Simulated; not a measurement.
# AlTiCu2, r2SCAN: a self-consistent calculation at fixed positions

Program: an electronic-structure code (development build), plane waves with its own PAW datasets. The cell matches entry 1541231 of the Crystallography Open Database, at 0.996 times its volume per atom.

## Input

Lengths are in Å, energies in eV and positions fractional. Keys for the starting density, mixing and convergence are left out.

```yaml
crystal:
  lattice:
    - [0.0, 3.008182, 3.008182]
    - [3.008182, 0.0, 3.008182]
    - [3.008182, 3.008182, 0.0]
  atoms:
    - { symbol: Al, position: [0.0, 0.0, 0.0] }
    - { symbol: Ti, position: [0.5, 0.5, 0.5] }
    - { symbol: Cu, position: [0.25, 0.25, 0.25] }
    - { symbol: Cu, position: [0.75, 0.75, 0.75] }
kpoints:
  mp_grid: { grid: [5, 5, 5], shift: [0.0, 0.0, 0.0] }
magnetization:
  spin_polarized: false
scf:
  occupations: { method: fermi_dirac }
  lower_state_search: "off"
hamiltonian:
  pseudopotentials: { kind: paw }
  xc: r2scan
basis:
  ecutwfc: 500
```

## Result

- Free energy: -16308.6342 eV per cell, -4077.1586 eV per atom (its zero depends on the PAW datasets)
- Energy extrapolated to zero smearing: -16308.6105 eV per cell
- Valence electrons: 53
- k-points at the start of the run: 10
- Spin: not polarised

Electrons near each atom are the smooth valence density's integral over a sphere (radii in Å: Al 1.40, Ti 1.40, Cu 1.40). The spheres may overlap, only waves up to 11 Å⁻¹ are summed, and the values aren't ionic charges.

| Atom | Electrons |
|---|---|
| Al 1 | 2.39 |
| Ti 2 | 11.02 |
| Cu 3 | 18.86 |
| Cu 4 | 18.86 |

Long-wave Fourier components of the smooth valence density, as its integral over the cell times exp(-iG·r), in electrons:

| h k l | d, Å | Re | Im |
|---|---|---|---|
| 0 0 1 | 3.474 | -7.21 | 0.00 |
| 0 1 0 | 3.474 | -7.21 | 0.00 |
| 1 0 0 | 3.474 | -7.21 | 0.00 |
| 1 1 1 | 3.474 | -7.21 | 0.00 |
| 0 1 1 | 3.008 | -21.4 | 0.00 |
| 1 0 1 | 3.008 | -21.4 | 0.00 |
| 1 1 0 | 3.008 | -21.4 | 0.00 |
| 0 1 -1 | 2.127 | 28.8 | 0.00 |
| 1 0 -1 | 2.127 | 28.8 | 0.00 |
| 1 1 2 | 2.127 | 28.8 | 0.00 |
| 1 -1 0 | 2.127 | 28.8 | 0.00 |
| 1 2 1 | 2.127 | 28.8 | 0.00 |
| 2 1 1 | 2.127 | 28.8 | 0.00 |
| 0 1 2 | 1.814 | -4.39 | 0.00 |

This state isn't known to be the ground state.
